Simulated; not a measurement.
# Nd2Cu2Si2, PBE: a self-consistent calculation at fixed positions

Program: an electronic-structure code (development build), plane waves with its own PAW datasets. The cell is strained, with displaced atoms. It was generated, and needn't be a real material.

## Input

Lengths are in Å, energies in eV and positions fractional. Keys for the starting density, mixing and convergence are left out.

```yaml
crystal:
  lattice:
    - [4.409047, -0.037884, 0.081535]
    - [-2.237332, 3.6363, -0.04548]
    - [0.151489, -0.01011, 7.898245]
  atoms:
    - { symbol: Nd, position: [0.993336, 0.967888, 0.995147] }
    - { symbol: Nd, position: [0.964146, 0.982294, 0.484311] }
    - { symbol: Cu, position: [0.301601, 0.584878, 0.274059] }
    - { symbol: Cu, position: [0.592388, 0.353415, 0.724209] }
    - { symbol: Si, position: [0.318268, 0.644053, 0.738933] }
    - { symbol: Si, position: [0.651846, 0.316956, 0.235342] }
kpoints:
  mp_grid: { grid: [5, 5, 3], shift: [0.0, 0.5, 0.5] }
magnetization:
  spin_polarized: false
scf:
  occupations: { method: fermi_dirac }
  lower_state_search: "off"
hamiltonian:
  pseudopotentials: { kind: paw }
  xc: pbe
basis:
  ecutwfc: 420
```

## Result

- Free energy: -29183.4617 eV per cell, -4863.9103 eV per atom (its zero depends on the PAW datasets)
- Energy extrapolated to zero smearing: -29182.8387 eV per cell
- Valence electrons: 74
- k-points at the start of the run: 38
- Spin: not polarised

Electrons near each atom are the smooth valence density's integral over a sphere (radii in Å: Nd 1.40, Cu 1.40, Si 1.40). The spheres may overlap, only waves up to 11 Å⁻¹ are summed, and the values aren't ionic charges.

| Atom | Electrons |
|---|---|
| Nd 1 | 11.49 |
| Nd 2 | 11.54 |
| Cu 3 | 18.65 |
| Cu 4 | 18.70 |
| Si 5 | 3.44 |
| Si 6 | 3.34 |

Long-wave Fourier components of the smooth valence density, as its integral over the cell times exp(-iG·r), in electrons:

| h k l | d, Å | Re | Im |
|---|---|---|---|
| 0 0 1 | 7.894 | -5.56 | -0.86 |
| 0 0 2 | 3.947 | -17.4 | 1.28 |
| 1 -1 0 | 3.793 | 12.6 | -0.64 |
| 1 0 0 | 3.734 | -3.83 | -4.32 |
| 0 1 0 | 3.617 | -8.97 | -2.24 |
| 1 -1 1 | 3.464 | 27.7 | 1.67 |
| 1 0 1 | 3.416 | -16.9 | -8.41 |
| 1 -1 -1 | 3.375 | -27.1 | -5.84 |
| 1 0 -1 | 3.336 | 22.8 | 7.75 |
| 0 1 -1 | 3.291 | -13.8 | -1.82 |
| 0 1 1 | 3.286 | 20.5 | 4.28 |
| 1 -1 2 | 2.782 | 5.44 | 0.28 |
| 1 0 2 | 2.755 | 33.6 | 11.0 |
| 1 -1 -2 | 2.690 | 21.9 | -0.49 |

This state isn't known to be the ground state.
